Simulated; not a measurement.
# TmF6, PBE: a self-consistent calculation at fixed positions

Program: an electronic-structure code (development build), plane waves with its own PAW datasets. The system is an isolated atom, molecule or cluster in a periodic box.

## Input

Lengths are in Å, energies in eV and positions fractional. Keys for the starting density, mixing and convergence are left out.

```yaml
crystal:
  lattice:
    - [16.676321, 0.0, 0.0]
    - [0.0, 16.676321, 0.0]
    - [0.0, 0.0, 16.676321]
  atoms:
    - { symbol: Tm, position: [0.5, 0.5, 0.5] }
    - { symbol: F, position: [0.649951269, 0.5, 0.5] }
    - { symbol: F, position: [0.5, 0.649951269, 0.5] }
    - { symbol: F, position: [0.350048731, 0.5, 0.5] }
    - { symbol: F, position: [0.5, 0.350048731, 0.5] }
    - { symbol: F, position: [0.5, 0.5, 0.649951269] }
    - { symbol: F, position: [0.5, 0.5, 0.350048731] }
kpoints:
  mp_grid: { grid: [1, 1, 1], shift: [0.0, 0.0, 0.0] }
magnetization:
  spin_polarized: false
scf:
  occupations: { method: fermi_dirac, width: 0.0924 }
  lower_state_search: "off"
hamiltonian:
  pseudopotentials: { kind: paw }
  xc: pbe
total_charge: 1
basis:
  ecutwfc: 420
```

## Result

- Free energy: -17741.4917 eV per cell, -2534.4988 eV per atom (its zero depends on the PAW datasets)
- Energy extrapolated to zero smearing: -17740.9224 eV per cell
- Valence electrons: 64
- k-points at the start of the run: 1
- Spin: not polarised

Electrons near each atom are the smooth valence density's integral over a sphere (radii in Å: Tm 1.40, F 0.96). The spheres may overlap, only waves up to 11 Å⁻¹ are summed, and the values aren't ionic charges.

| Atom | Electrons |
|---|---|
| Tm 1 | 20.32 |
| F 2 | 6.35 |
| F 3 | 6.35 |
| F 4 | 6.35 |
| F 5 | 6.35 |
| F 6 | 6.35 |
| F 7 | 6.35 |

Long-wave Fourier components of the smooth valence density, as its integral over the cell times exp(-iG·r), in electrons:

| h k l | d, Å | Re | Im |
|---|---|---|---|
| 0 0 1 | 16.676 | -57.6 | 0.00 |
| 0 1 0 | 16.676 | -57.6 | 0.00 |
| 1 0 0 | 16.676 | -57.6 | 0.00 |
| 0 1 1 | 11.792 | 51.3 | 0.00 |
| 0 1 -1 | 11.792 | 51.3 | 0.00 |
| 1 0 1 | 11.792 | 51.3 | 0.00 |
| 1 0 -1 | 11.792 | 51.3 | 0.00 |
| 1 1 0 | 11.792 | 51.3 | 0.00 |
| 1 -1 0 | 11.792 | 51.3 | 0.00 |
| 1 1 1 | 9.628 | -45.1 | 0.00 |
| 1 1 -1 | 9.628 | -45.1 | 0.00 |
| 1 -1 1 | 9.628 | -45.1 | 0.00 |
| 1 -1 -1 | 9.628 | -45.1 | 0.00 |
| 0 0 2 | 8.338 | 43.6 | 0.00 |

This state isn't known to be the ground state.
